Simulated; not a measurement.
# K, PBE: a self-consistent calculation at fixed positions

Program: an electronic-structure code (development build), plane waves with its own PAW datasets. The system is an isolated atom, molecule or cluster in a periodic box.

## Input

Lengths are in Å, energies in eV and positions fractional. Keys for the starting density, mixing and convergence are left out.

```yaml
crystal:
  lattice:
    - [11.481634, 0.0, 0.0]
    - [0.0, 11.304329, 0.0]
    - [0.0, 0.0, 10.913915]
  atoms:
    - { symbol: K, position: [0.940439, 0.757491, 0.257825] }
kpoints:
  mp_grid: { grid: [1, 1, 1], shift: [0.0, 0.0, 0.0] }
magnetization:
  spin_polarized: false
scf:
  occupations: { method: fermi_dirac, width: 0.0402 }
  lower_state_search: "off"
hamiltonian:
  pseudopotentials: { kind: paw }
  xc: pbe
basis:
  ecutwfc: 420
```

## Result

- Free energy: -1536.8536 eV per cell, -1536.8536 eV per atom (its zero depends on the PAW datasets)
- Energy extrapolated to zero smearing: -1536.8257 eV per cell
- Valence electrons: 9
- k-points at the start of the run: 1
- Spin: not polarised

Electrons near each atom are the smooth valence density's integral over a sphere (radii in Å: K 1.40). The spheres may overlap, only waves up to 11 Å⁻¹ are summed, and the values aren't ionic charges.

| Atom | Electrons |
|---|---|
| K 1 | 7.78 |

Long-wave Fourier components of the smooth valence density, as its integral over the cell times exp(-iG·r), in electrons:

| h k l | d, Å | Re | Im |
|---|---|---|---|
| 1 0 0 | 11.482 | 7.82 | 3.07 |
| 0 1 0 | 11.304 | 0.39 | 8.37 |
| 0 0 1 | 10.914 | -0.41 | -8.33 |
| 1 1 0 | 8.055 | -2.54 | 7.50 |
| 1 -1 0 | 8.055 | 3.24 | -7.23 |
| 1 0 1 | 7.910 | 2.52 | -7.47 |
| 1 0 -1 | 7.910 | -3.24 | 7.19 |
| 0 1 1 | 7.852 | 7.83 | -0.76 |
| 0 1 -1 | 7.852 | -7.87 | -0.02 |
| 1 1 1 | 6.481 | 7.21 | 2.06 |
| 1 1 -1 | 6.481 | -6.97 | -2.76 |
| 1 -1 1 | 6.481 | -6.99 | -2.73 |
| 1 -1 -1 | 6.481 | 6.68 | 3.40 |
| 2 0 0 | 5.741 | 5.30 | 4.92 |

This state isn't known to be the ground state.
